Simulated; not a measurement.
# ZnO4C4H4, PBE: a self-consistent calculation at fixed positions

Program: an electronic-structure code (development build), plane waves with its own PAW datasets. The cell is a slab in vacuum. It was generated, and needn't be a real material.

## Input

Lengths are in Å, energies in eV and positions fractional. Keys for the starting density, mixing and convergence are left out.

```yaml
crystal:
  lattice:
    - [6.234843, 0.0, 0.0]
    - [1.02721, 4.665334, 0.0]
    - [0.0, 0.0, 15.949379]
  atoms:
    - { symbol: Zn, position: [0.088474, 0.13777, 0.21347] }
    - { symbol: O, position: [0.881291, 0.989523, 0.268011] }
    - { symbol: O, position: [0.374818, 0.978954, 0.26427] }
    - { symbol: C, position: [0.629675, 0.403055, 0.047653] }
    - { symbol: C, position: [0.474221, 0.653201, 0.103974] }
    - { symbol: H, position: [0.698741, 0.283067, 0.08237] }
    - { symbol: H, position: [0.402383, 0.5579, 0.146182] }
    - { symbol: H, position: [0.513599, 0.318393, 0.012587] }
    - { symbol: H, position: [0.557174, 0.781993, 0.128204] }
    - { symbol: C, position: [0.890354, 0.739463, 0.271165] }
    - { symbol: C, position: [0.263025, 0.841977, 0.059956] }
    - { symbol: O, position: [0.012642, 0.564601, 0.218734] }
    - { symbol: O, position: [0.147476, 0.04411, 0.090516] }
kpoints:
  mp_grid: { grid: [3, 4, 1], shift: [0.0, 0.0, 0.0] }
magnetization:
  spin_polarized: false
scf:
  occupations: { method: fermi_dirac }
  lower_state_search: "off"
hamiltonian:
  pseudopotentials: { kind: paw }
  xc: pbe
basis:
  ecutwfc: 420
```

## Result

- Free energy: -6641.7310 eV per cell, -510.9024 eV per atom (its zero depends on the PAW datasets)
- Energy extrapolated to zero smearing: -6641.5772 eV per cell
- Valence electrons: 56
- k-points at the start of the run: 7
- Spin: not polarised

Electrons near each atom are the smooth valence density's integral over a sphere (radii in Å: Zn 1.40, O 0.95, C 1.06, H 0.66). The spheres may overlap, only waves up to 11 Å⁻¹ are summed, and the values aren't ionic charges.

| Atom | Electrons |
|---|---|
| Zn 1 | 11.89 |
| O 2 | 6.07 |
| O 3 | 5.34 |
| C 4 | 4.41 |
| C 5 | 4.67 |
| H 6 | 1.26 |
| H 7 | 1.01 |
| H 8 | 0.91 |
| H 9 | 1.04 |
| C 10 | 5.32 |
| C 11 | 4.77 |
| O 12 | 5.85 |
| O 13 | 5.99 |

Long-wave Fourier components of the smooth valence density, as its integral over the cell times exp(-iG·r), in electrons:

| h k l | d, Å | Re | Im |
|---|---|---|---|
| 0 0 1 | 15.949 | 20.6 | -43.2 |
| 0 0 2 | 7.975 | -20.0 | -19.7 |
| 1 0 0 | 6.089 | 11.6 | -9.24 |
| 1 0 1 | 5.689 | -8.76 | -19.7 |
| 1 0 -1 | 5.689 | 5.25 | 8.36 |
| 0 0 3 | 5.316 | -4.00 | 10.1 |
| 1 0 2 | 4.840 | -24.7 | 0.40 |
| 1 0 -2 | 4.840 | -9.31 | 3.79 |
| 0 1 0 | 4.665 | 13.1 | -0.06 |
| 0 1 1 | 4.478 | 0.49 | -13.6 |
| 0 1 -1 | 4.478 | 0.22 | 11.5 |
| 1 1 0 | 4.160 | 6.03 | -14.6 |
| 0 1 2 | 4.027 | -12.0 | -0.37 |
| 0 1 -2 | 4.027 | -9.24 | 0.80 |

This state isn't known to be the ground state.
